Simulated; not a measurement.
# SrFeO2, PBE with spin-orbit coupling: a self-consistent calculation at fixed positions

Program: an electronic-structure code (development build), plane waves with its own PAW datasets. The cell is strained, with displaced atoms. It was generated, and needn't be a real material.

## Input

Lengths are in Å, energies in eV and positions fractional. Keys for the starting density, mixing and convergence are left out.

```yaml
crystal:
  lattice:
    - [4.027881, -0.022669, -0.027422]
    - [-0.022669, 3.896771, -0.001437]
    - [-0.023875, -0.001251, 3.440999]
  atoms:
    - { symbol: Sr, position: [0.479695, 0.496919, 0.507934] }
    - { symbol: Fe, position: [0.999391, 0.009502, 0.00112], spin: 4, spin_axis: [-0.72383, 0.59388, 0.35125] }
    - { symbol: O, position: [0.495425, 0.989082, 0.969954] }
    - { symbol: O, position: [0.99754, 0.513906, 0.998926] }
kpoints:
  mp_grid: { grid: [5, 5, 5], shift: [0.0, 0.5, 0.0] }
magnetization:
  noncollinear: true
  spin_orbit: true
scf:
  occupations: { method: fermi_dirac, width: 0.0131 }
hamiltonian:
  pseudopotentials: { kind: paw_fr }
  xc: pbe
basis:
  ecutwfc: 420
```

## Result

- Free energy: -9163.0202 eV per cell, -2290.7550 eV per atom (its zero depends on the PAW datasets)
- Energy extrapolated to zero smearing: -9163.0194 eV per cell
- Valence electrons: 38
- k-points at the start of the run: 125
- Spin: spinor wavefunctions
- Total spin moment of the cell: about (1.8, 2.7, -0.1) μB

Electrons near each atom are the smooth valence density's integral over a sphere (radii in Å: Sr 1.40, Fe 1.40, O 0.95). The spheres may overlap, only waves up to 11 Å⁻¹ are summed, and the values aren't ionic charges. The spin moments are the program's own, under a smooth weight round each atom that overlaps its neighbours', so an atom can show some of a neighbour's spin and they needn't add up to the total.

| Atom | Electrons | Spin moment (x, y, z), μB |
|---|---|---|
| Sr 1 | 8.16 | -0.01, -0.01, 0.00 |
| Fe 2 | 15.87 | 1.58, 2.42, -0.06 |
| O 3 | 5.67 | 0.18, 0.28, -0.01 |
| O 4 | 5.69 | 0.23, 0.34, -0.01 |

Long-wave Fourier components of the smooth valence density, as its integral over the cell times exp(-iG·r), in electrons:

| h k l | d, Å | Re | Im |
|---|---|---|---|
| 1 0 0 | 4.027 | 6.75 | -0.82 |
| 0 1 0 | 3.897 | 6.70 | -0.08 |
| 0 0 1 | 3.441 | 16.3 | 1.14 |
| 1 -1 0 | 2.817 | 6.61 | 0.89 |
| 1 1 0 | 2.784 | 6.52 | -0.10 |
| 1 0 -1 | 2.634 | 14.3 | 1.49 |
| 1 0 1 | 2.598 | 14.2 | -0.53 |
| 0 1 -1 | 2.580 | 14.0 | -0.39 |
| 0 1 1 | 2.578 | 13.9 | 0.55 |
| 1 -1 -1 | 2.189 | -0.41 | 0.65 |
| 1 1 -1 | 2.175 | -0.42 | -0.42 |
| 1 -1 1 | 2.170 | -0.42 | -0.52 |
| 1 1 1 | 2.154 | -0.28 | -1.56 |
| 2 0 0 | 2.014 | 16.9 | 0.92 |

This state isn't known to be the ground state.
